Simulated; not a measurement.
# Si6Yb, PBE: a self-consistent calculation at fixed positions

Program: an electronic-structure code (development build), plane waves with its own PAW datasets. The system is an isolated atom, molecule or cluster in a periodic box.

## Input

Lengths are in Å, energies in eV and positions fractional. Keys for the starting density, mixing and convergence are left out.

```yaml
crystal:
  lattice:
    - [13.36718, 0.0, 0.0]
    - [0.0, 13.40291, 0.0]
    - [0.0, 0.0, 13.721702]
  atoms:
    - { symbol: Si, position: [0.368806987, 0.342302208, 0.582152793] }
    - { symbol: Si, position: [0.343217174, 0.606149862, 0.612847798] }
    - { symbol: Yb, position: [0.474309557, 0.51161363, 0.497932973], spin: 1 }
    - { symbol: Si, position: [0.528207668, 0.393261613, 0.334349608] }
    - { symbol: Si, position: [0.496660704, 0.657697792, 0.367495511] }
    - { symbol: Si, position: [0.507728463, 0.391908367, 0.665650392] }
    - { symbol: Si, position: [0.656782826, 0.441751673, 0.415391548] }
kpoints:
  mp_grid: { grid: [1, 1, 1], shift: [0.0, 0.0, 0.0] }
magnetization:
  spin_polarized: true
scf:
  occupations: { method: gaussian, width: 0.084 }
hamiltonian:
  pseudopotentials: { kind: paw }
  xc: pbe
basis:
  ecutwfc: 420
```

## Result

- Free energy: -17595.5895 eV per cell, -2513.6556 eV per atom (its zero depends on the PAW datasets)
- Energy extrapolated to zero smearing: -17595.5894 eV per cell
- Valence electrons: 48
- k-points at the start of the run: 1
- Spin: collinear
- Total spin moment of the cell: about 4.0 μB

Electrons near each atom are the smooth valence density's integral over a sphere (radii in Å: Si 1.40, Yb 1.40). The spheres may overlap, only waves up to 11 Å⁻¹ are summed, and the values aren't ionic charges. The spin moments are the program's own, from other spheres that don't overlap.

| Atom | Electrons | Spin moment, μB |
|---|---|---|
| Si 1 | 2.96 | 0.06 |
| Si 2 | 2.71 | 0.61 |
| Yb 3 | 22.20 | 0.06 |
| Si 4 | 3.10 | 0.07 |
| Si 5 | 2.71 | 0.61 |
| Si 6 | 2.98 | 0.07 |
| Si 7 | 3.09 | 0.07 |

Long-wave Fourier components of the smooth valence density, as its integral over the cell times exp(-iG·r), in electrons:

| h k l | d, Å | Re | Im |
|---|---|---|---|
| 0 0 1 | 13.722 | -39.0 | -0.69 |
| 0 1 0 | 13.403 | -39.7 | -2.13 |
| 1 0 0 | 13.367 | -40.9 | -5.69 |
| 0 1 1 | 9.588 | 35.0 | 1.32 |
| 0 1 -1 | 9.588 | 31.9 | -0.03 |
| 1 0 1 | 9.575 | 38.5 | 6.59 |
| 1 0 -1 | 9.575 | 28.7 | 3.86 |
| 1 1 0 | 9.465 | 35.9 | 5.35 |
| 1 -1 0 | 9.465 | 33.0 | 2.66 |
| 1 1 1 | 7.791 | -35.6 | -5.46 |
| 1 1 -1 | 7.791 | -24.7 | -2.24 |
| 1 -1 1 | 7.791 | -30.1 | -4.12 |
| 1 -1 -1 | 7.791 | -26.9 | -3.62 |
| 0 0 2 | 6.861 | 22.1 | 0.66 |

This state isn't known to be the ground state.
